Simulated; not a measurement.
# SrMnO3VIr3, r2SCAN: a self-consistent calculation at fixed positions

Program: an electronic-structure code (development build), plane waves with its own PAW datasets. The cell is a stack of two films. It was generated, and needn't be a real material.

## Input

Lengths are in Å, energies in eV and positions fractional. Keys for the starting density, mixing and convergence are left out.

```yaml
crystal:
  lattice:
    - [3.677223, 0.019827, 0.011698]
    - [0.019827, 3.697842, 0.046892]
    - [0.025557, 0.102443, 8.143057]
  atoms:
    - { symbol: Sr, position: [0.80618, 0.694223, 0.342699] }
    - { symbol: Mn, position: [0.310179, 0.189153, 0.110742], spin: 4.5 }
    - { symbol: O, position: [0.810805, 0.18456, 0.11741] }
    - { symbol: O, position: [0.320998, 0.6957, 0.114128] }
    - { symbol: O, position: [0.303871, 0.190755, 0.344771] }
    - { symbol: V, position: [0.248257, 0.721444, 0.602642], spin: 2.0 }
    - { symbol: Ir, position: [0.742666, 0.21066, 0.603582], spin: 1.0 }
    - { symbol: Ir, position: [0.252701, 0.217828, 0.829371], spin: 1.0 }
    - { symbol: Ir, position: [0.739736, 0.723182, 0.833585], spin: 1.0 }
kpoints:
  mp_grid: { grid: [5, 5, 3], shift: [0.5, 0.0, 0.5] }
magnetization:
  spin_polarized: true
scf:
  occupations: { method: fermi_dirac }
hamiltonian:
  pseudopotentials: { kind: paw }
  xc: r2scan
total_charge: -2
basis:
  ecutwfc: 500
```

## Result

- Free energy: -47890.1119 eV per cell, -5321.1235 eV per atom (its zero depends on the PAW datasets)
- Energy extrapolated to zero smearing: -47890.0333 eV per cell
- Valence electrons: 109
- k-points at the start of the run: 38
- Spin: collinear
- Total spin moment of the cell: about 4.0 μB

Electrons near each atom are the smooth valence density's integral over a sphere (radii in Å: Sr 1.40, Mn 1.40, O 0.95, V 1.40, Ir 1.40). The spheres may overlap, only waves up to 11 Å⁻¹ are summed, and the values aren't ionic charges. The spin moments are the program's own, from other spheres that don't overlap.

| Atom | Electrons | Spin moment, μB |
|---|---|---|
| Sr 1 | 8.51 | 0.03 |
| Mn 2 | 16.46 | 2.47 |
| O 3 | 5.87 | 0.08 |
| O 4 | 5.85 | 0.07 |
| O 5 | 5.74 | 0.03 |
| V 6 | 12.80 | 1.32 |
| Ir 7 | 16.62 | -0.20 |
| Ir 8 | 16.68 | -0.18 |
| Ir 9 | 16.43 | -0.22 |

Long-wave Fourier components of the smooth valence density, as its integral over the cell times exp(-iG·r), in electrons:

| h k l | d, Å | Re | Im |
|---|---|---|---|
| 0 0 1 | 8.141 | 4.60 | 15.4 |
| 0 0 2 | 4.071 | -8.11 | -11.8 |
| 0 1 0 | 3.697 | 6.03 | -11.8 |
| 1 0 0 | 3.677 | -5.52 | -7.43 |
| 0 1 1 | 3.398 | -2.19 | -8.01 |
| 1 0 1 | 3.359 | -10.6 | -7.99 |
| 1 0 -1 | 3.343 | 3.38 | -10.9 |
| 0 1 -1 | 3.334 | 7.52 | -4.39 |
| 0 1 2 | 2.772 | -9.48 | -5.89 |
| 1 0 2 | 2.737 | -7.94 | 2.32 |
| 1 0 -2 | 2.720 | 7.05 | -4.52 |
| 0 0 3 | 2.714 | -13.3 | -1.92 |
| 0 1 -2 | 2.703 | 10.4 | 2.73 |
| 1 1 0 | 2.621 | -10.5 | -0.12 |

This state isn't known to be the ground state.
